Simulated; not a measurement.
# O3PrCr, PBE +U with spin-orbit coupling: a self-consistent calculation at fixed positions

Program: an electronic-structure code (development build), plane waves with its own PAW datasets. The cell matches entry 4124863 of the Crystallography Open Database, at 1.006 times its volume per atom.

## Input

Lengths are in Å, energies in eV and positions fractional. Keys for the starting density, mixing and convergence are left out.

```yaml
crystal:
  lattice:
    - [3.898235, 0.0, 0.0]
    - [0.0, 3.898235, 0.0]
    - [0.0, 0.0, 3.898235]
  atoms:
    - { symbol: O, position: [0.5, 0.5, 0.0] }
    - { symbol: O, position: [0.0, 0.5, 0.5] }
    - { symbol: O, position: [0.5, 0.0, 0.5] }
    - { symbol: Pr, position: [0.0, 0.0, 0.0], spin: 2, spin_axis: [0.0, 0.0, 1.0] }
    - { symbol: Cr, position: [0.5, 0.5, 0.5], spin: 3, spin_axis: [0.0, 0.0, 1.0] }
kpoints:
  mp_grid: { grid: [5, 5, 5], shift: [0.5, 0.5, 0.5] }
magnetization:
  noncollinear: true
  spin_orbit: true
scf:
  occupations: { method: fermi_dirac }
hamiltonian:
  pseudopotentials: { kind: paw_fr }
  xc: pbe
  hubbard:
    projectors: all-electron-ortho-atomic
    sites:
      - { species: Cr, l: d, u_eff: 5.15 }
      - { species: Pr, l: f, u_eff: 6.9 }
basis:
  ecutwfc: 420
```

## Result

- Free energy: -12023.2371 eV per cell, -2404.6474 eV per atom (its zero depends on the PAW datasets)
- Energy extrapolated to zero smearing: -12023.2371 eV per cell
- Valence electrons: 45
- k-points at the start of the run: 125 (the crystal's symmetry wasn't imposed)
- Spin: spinor wavefunctions
- Total spin moment of the cell: about (0.0, 0.0, 4.8) μB

Electrons near each atom are the smooth valence density's integral over a sphere (radii in Å: O 0.95, Pr 1.40, Cr 1.40). The spheres may overlap, only waves up to 11 Å⁻¹ are summed, and the values aren't ionic charges. The spin moments are the program's own, under a smooth weight round each atom that overlaps its neighbours', so an atom can show some of a neighbour's spin and they needn't add up to the total.

| Atom | Electrons | Spin moment (x, y, z), μB |
|---|---|---|
| O 1 | 5.74 | 0.00, 0.00, 0.28 |
| O 2 | 5.74 | 0.00, 0.00, 0.28 |
| O 3 | 5.74 | 0.00, 0.00, 0.28 |
| Pr 4 | 10.18 | 0.00, 0.00, 1.66 |
| Cr 5 | 14.39 | 0.00, 0.00, 2.58 |

Eigenvalues of the Hubbard occupation matrices (spin and orbital together):

- Pr 4 4f: 0.00 0.00 0.00 0.00 0.00 0.01 0.01 0.01 0.01 0.01 0.01 0.01 1.00 1.00
- Cr 5 3d: 0.09 0.09 0.09 0.23 0.23 0.30 0.30 0.99 0.99 0.99

Long-wave Fourier components of the smooth valence density, as the integral over the cell of the density times exp(-iG·r), in electrons:

| h k l | d, Å | Re | Im |
|---|---|---|---|
| 0 0 1 | 3.898 | -8.32 | 0.00 |
| 0 1 0 | 3.898 | -8.31 | 0.00 |
| 1 0 0 | 3.898 | -8.31 | 0.00 |
| 0 1 1 | 2.756 | 9.35 | 0.00 |
| 0 1 -1 | 2.756 | 9.35 | 0.00 |
| 1 0 1 | 2.756 | 9.35 | 0.00 |
| 1 0 -1 | 2.756 | 9.35 | 0.00 |
| 1 1 0 | 2.756 | 9.35 | 0.00 |
| 1 -1 0 | 2.756 | 9.35 | 0.00 |
| 1 1 1 | 2.251 | 6.49 | 0.00 |
| 1 1 -1 | 2.251 | 6.49 | 0.00 |
| 1 -1 1 | 2.251 | 6.49 | 0.00 |
| 1 -1 -1 | 2.251 | 6.49 | 0.00 |
| 0 0 2 | 1.949 | 17.4 | 0.00 |

This state isn't known to be the ground state. An open f shell has many self-consistent states, and a run often ends in a higher one.
